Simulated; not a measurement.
# O6F2Be4B2, PBE: a self-consistent calculation at fixed positions

Program: an electronic-structure code (development build), plane waves with its own PAW datasets. The cell is disordered. It was generated, and needn't be a real material.

## Input

Lengths are in Å, energies in eV and positions fractional. Keys for the starting density, mixing and convergence are left out.

```yaml
crystal:
  lattice:
    - [5.468246, 0.416987, 0.4609]
    - [-1.023479, 5.575875, 1.07305]
    - [-0.690032, -0.16718, 5.054909]
  atoms:
    - { symbol: O, position: [0.049164, 0.754646, 0.028724] }
    - { symbol: O, position: [0.930508, 0.234989, 0.387667] }
    - { symbol: F, position: [0.257761, 0.760871, 0.72019] }
    - { symbol: F, position: [0.339932, 0.019681, 0.054935] }
    - { symbol: Be, position: [0.308577, 0.415844, 0.999799] }
    - { symbol: Be, position: [0.596776, 0.871564, 0.364725] }
    - { symbol: Be, position: [0.690397, 0.009464, 0.81472] }
    - { symbol: Be, position: [0.276172, 0.159772, 0.638989] }
    - { symbol: B, position: [0.670279, 0.589763, 0.765719] }
    - { symbol: B, position: [0.236853, 0.568809, 0.399759] }
    - { symbol: O, position: [0.805498, 0.562137, 0.32588] }
    - { symbol: O, position: [0.962529, 0.364116, 0.745465] }
    - { symbol: O, position: [0.093983, 0.942364, 0.336089] }
    - { symbol: O, position: [0.565914, 0.265669, 0.336425] }
kpoints:
  mp_grid: { grid: [4, 3, 4], shift: [0.0, 0.0, 0.0] }
magnetization:
  spin_polarized: false
scf:
  occupations: { method: fermi_dirac }
  lower_state_search: "off"
hamiltonian:
  pseudopotentials: { kind: paw }
  xc: pbe
basis:
  ecutwfc: 420
```

## Result

- Free energy: -5671.3745 eV per cell, -405.0982 eV per atom (its zero depends on the PAW datasets)
- Energy extrapolated to zero smearing: -5671.2515 eV per cell
- Valence electrons: 64
- k-points at the start of the run: 26
- Spin: not polarised

Electrons near each atom are the smooth valence density's integral over a sphere (radii in Å: O 0.95, F 0.96, Be 1.31, B 1.15). The spheres may overlap, only waves up to 11 Å⁻¹ are summed, and the values aren't ionic charges.

| Atom | Electrons |
|---|---|
| O 1 | 5.23 |
| O 2 | 5.23 |
| F 3 | 6.60 |
| F 4 | 6.60 |
| Be 5 | 1.17 |
| Be 6 | 1.19 |
| Be 7 | 1.06 |
| Be 8 | 1.25 |
| B 9 | 1.98 |
| B 10 | 1.96 |
| O 11 | 5.24 |
| O 12 | 5.35 |
| O 13 | 5.27 |
| O 14 | 5.33 |

Long-wave Fourier components of the smooth valence density, as the integral over the cell of the density times exp(-iG·r), in electrons:

| h k l | d, Å | Re | Im |
|---|---|---|---|
| 0 1 0 | 5.661 | 1.10 | 1.45 |
| 1 0 0 | 5.478 | 10.1 | -6.46 |
| 0 0 1 | 5.021 | -3.56 | -6.96 |
| 0 1 1 | 4.127 | -0.03 | 2.21 |
| 1 -1 0 | 4.103 | -12.7 | -14.7 |
| 1 1 0 | 3.789 | 6.70 | -8.91 |
| 1 0 -1 | 3.776 | -7.73 | -7.20 |
| 1 0 1 | 3.631 | 2.94 | -7.12 |
| 0 1 -1 | 3.470 | 10.6 | 11.0 |
| 1 -1 -1 | 3.449 | 10.8 | -0.17 |
| 1 1 1 | 3.162 | -3.77 | 2.13 |
| 1 -1 1 | 2.961 | -12.7 | -13.2 |
| 1 1 -1 | 2.904 | -8.44 | 2.98 |
| 0 2 0 | 2.831 | -5.74 | 2.35 |

This state isn't known to be the ground state.
